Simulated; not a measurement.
# Ba2Mg2F8, r2SCAN: a self-consistent calculation at fixed positions

Program: an electronic-structure code (development build), plane waves with its own PAW datasets. The cell is a slab in vacuum. It was generated, and needn't be a real material.

## Input

Lengths are in Å, energies in eV and positions fractional. Keys for the starting density, mixing and convergence are left out.

```yaml
crystal:
  lattice:
    - [7.338105, 0.0, 0.0]
    - [-1.098766, 6.825964, 0.0]
    - [0.0, 0.0, 11.844728]
  atoms:
    - { symbol: Ba, position: [0.316194, 0.442154, 0.029115] }
    - { symbol: Ba, position: [0.764897, 0.653478, 0.237719] }
    - { symbol: Mg, position: [0.190313, 0.965765, 0.045509] }
    - { symbol: Mg, position: [0.897698, 0.205766, 0.23871] }
    - { symbol: F, position: [0.455207, 0.095057, 0.073053] }
    - { symbol: F, position: [0.625479, 0.658725, 0.04823] }
    - { symbol: F, position: [0.430579, 0.467318, 0.217173] }
    - { symbol: F, position: [0.742214, 0.030492, 0.186806] }
    - { symbol: F, position: [0.117164, 0.142594, 0.146425] }
    - { symbol: F, position: [0.972899, 0.81272, 0.023302] }
    - { symbol: F, position: [0.2246, 0.78703, 0.199679] }
    - { symbol: F, position: [0.867515, 0.414249, 0.11257] }
kpoints:
  mp_grid: { grid: [3, 3, 1], shift: [0.5, 0.5, 0.0] }
magnetization:
  spin_polarized: false
scf:
  occupations: { method: fermi_dirac, width: 0.0181 }
  lower_state_search: "off"
hamiltonian:
  pseudopotentials: { kind: paw }
  xc: r2scan
basis:
  ecutwfc: 500
```

## Result

- Free energy: -22271.8313 eV per cell, -1855.9859 eV per atom (its zero depends on the PAW datasets)
- Energy extrapolated to zero smearing: -22271.8313 eV per cell
- Valence electrons: 96
- k-points at the start of the run: 5
- Spin: not polarised

Electrons near each atom are the smooth valence density's integral over a sphere (radii in Å: Ba 1.40, Mg 1.40, F 0.96). The spheres may overlap, only waves up to 11 Å⁻¹ are summed, and the values aren't ionic charges.

| Atom | Electrons |
|---|---|
| Ba 1 | 7.33 |
| Ba 2 | 7.34 |
| Mg 3 | 9.87 |
| Mg 4 | 9.97 |
| F 5 | 6.68 |
| F 6 | 6.70 |
| F 7 | 6.71 |
| F 8 | 6.79 |
| F 9 | 6.78 |
| F 10 | 6.74 |
| F 11 | 6.67 |
| F 12 | 6.70 |

Long-wave Fourier components of the smooth valence density, as its integral over the cell times exp(-iG·r), in electrons:

| h k l | d, Å | Re | Im |
|---|---|---|---|
| 0 0 1 | 11.845 | 55.7 | -59.4 |
| 1 0 0 | 7.245 | 7.18 | -0.58 |
| 0 1 0 | 6.826 | 4.34 | 0.71 |
| 1 0 1 | 6.180 | 8.36 | -13.7 |
| 1 0 -1 | 6.180 | -3.33 | -1.81 |
| 0 0 2 | 5.922 | -2.71 | -46.1 |
| 0 1 1 | 5.914 | 1.40 | 0.77 |
| 0 1 -1 | 5.914 | 9.43 | 4.81 |
| 1 -1 0 | 5.416 | 12.9 | -5.12 |
| 1 -1 1 | 4.926 | 13.4 | -14.4 |
| 1 -1 -1 | 4.926 | 5.63 | -7.09 |
| 1 1 0 | 4.615 | 10.9 | -9.24 |
| 1 0 2 | 4.585 | -6.55 | -16.1 |
| 1 0 -2 | 4.585 | -1.14 | -9.71 |

This state isn't known to be the ground state.
